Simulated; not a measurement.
# SrFeO2, r2SCAN with spin-orbit coupling: a self-consistent calculation at fixed positions

Program: an electronic-structure code (development build), plane waves with its own PAW datasets. The cell is strained, with displaced atoms. It was generated, and needn't be a real material.

## Input

Lengths are in Å, energies in eV and positions fractional. Keys for the starting density, mixing and convergence are left out.

```yaml
crystal:
  lattice:
    - [4.255057, 0.120133, 0.022075]
    - [0.120133, 3.874668, -0.070617]
    - [0.01922, -0.061483, 3.491021]
  atoms:
    - { symbol: Sr, position: [0.491404, 0.480196, 0.512655] }
    - { symbol: Fe, position: [0.993401, 0.02548, 0.002805], spin: 4, spin_axis: [0.70104, -0.08218, 0.70837] }
    - { symbol: O, position: [0.462444, 0.943546, 0.985] }
    - { symbol: O, position: [0.998293, 0.528471, 0.030191] }
kpoints:
  mp_grid: { grid: [4, 5, 5], shift: [0.5, 0.0, 0.0] }
magnetization:
  noncollinear: true
  spin_orbit: true
scf:
  occupations: { method: fermi_dirac }
hamiltonian:
  pseudopotentials: { kind: paw_fr }
  xc: r2scan
basis:
  ecutwfc: 500
```

## Result

- Free energy: -9175.5924 eV per cell, -2293.8981 eV per atom (its zero depends on the PAW datasets)
- Energy extrapolated to zero smearing: -9175.5825 eV per cell
- Valence electrons: 38
- k-points at the start of the run: 100
- Spin: spinor wavefunctions
- Total spin moment of the cell: about (2.8, -0.3, 2.8) μB

Electrons near each atom are the smooth valence density's integral over a sphere (radii in Å: Sr 1.40, Fe 1.40, O 0.95). The spheres may overlap, only waves up to 11 Å⁻¹ are summed, and the values aren't ionic charges. The spin moments are the program's own, under a smooth weight round each atom that overlaps its neighbours', so an atom can show some of a neighbour's spin and they needn't add up to the total.

| Atom | Electrons | Spin moment (x, y, z), μB |
|---|---|---|
| Sr 1 | 8.10 | 0.00, 0.00, 0.00 |
| Fe 2 | 15.63 | 2.40, -0.28, 2.43 |
| O 3 | 5.69 | 0.24, -0.03, 0.24 |
| O 4 | 5.72 | 0.35, -0.04, 0.36 |

Long-wave Fourier components of the smooth valence density, as the integral over the cell of the density times exp(-iG·r), in electrons:

| h k l | d, Å | Re | Im |
|---|---|---|---|
| 1 0 0 | 4.249 | 6.77 | -1.02 |
| 0 1 0 | 3.868 | 6.35 | -0.05 |
| 0 0 1 | 3.489 | 16.4 | -0.25 |
| 1 1 0 | 2.949 | 7.42 | -2.31 |
| 1 -1 0 | 2.779 | 6.32 | 1.57 |
| 1 0 1 | 2.713 | 14.8 | -1.99 |
| 1 0 -1 | 2.680 | 14.4 | 1.40 |
| 0 1 -1 | 2.639 | 14.0 | 0.33 |
| 0 1 1 | 2.545 | 13.6 | 1.56 |
| 1 1 -1 | 2.274 | -0.36 | -3.52 |
| 1 1 1 | 2.231 | 0.22 | -2.56 |
| 1 -1 1 | 2.211 | -0.76 | 2.22 |
| 1 -1 -1 | 2.139 | -0.31 | 1.42 |
| 2 0 0 | 2.124 | 17.9 | 2.62 |

This state isn't known to be the ground state.
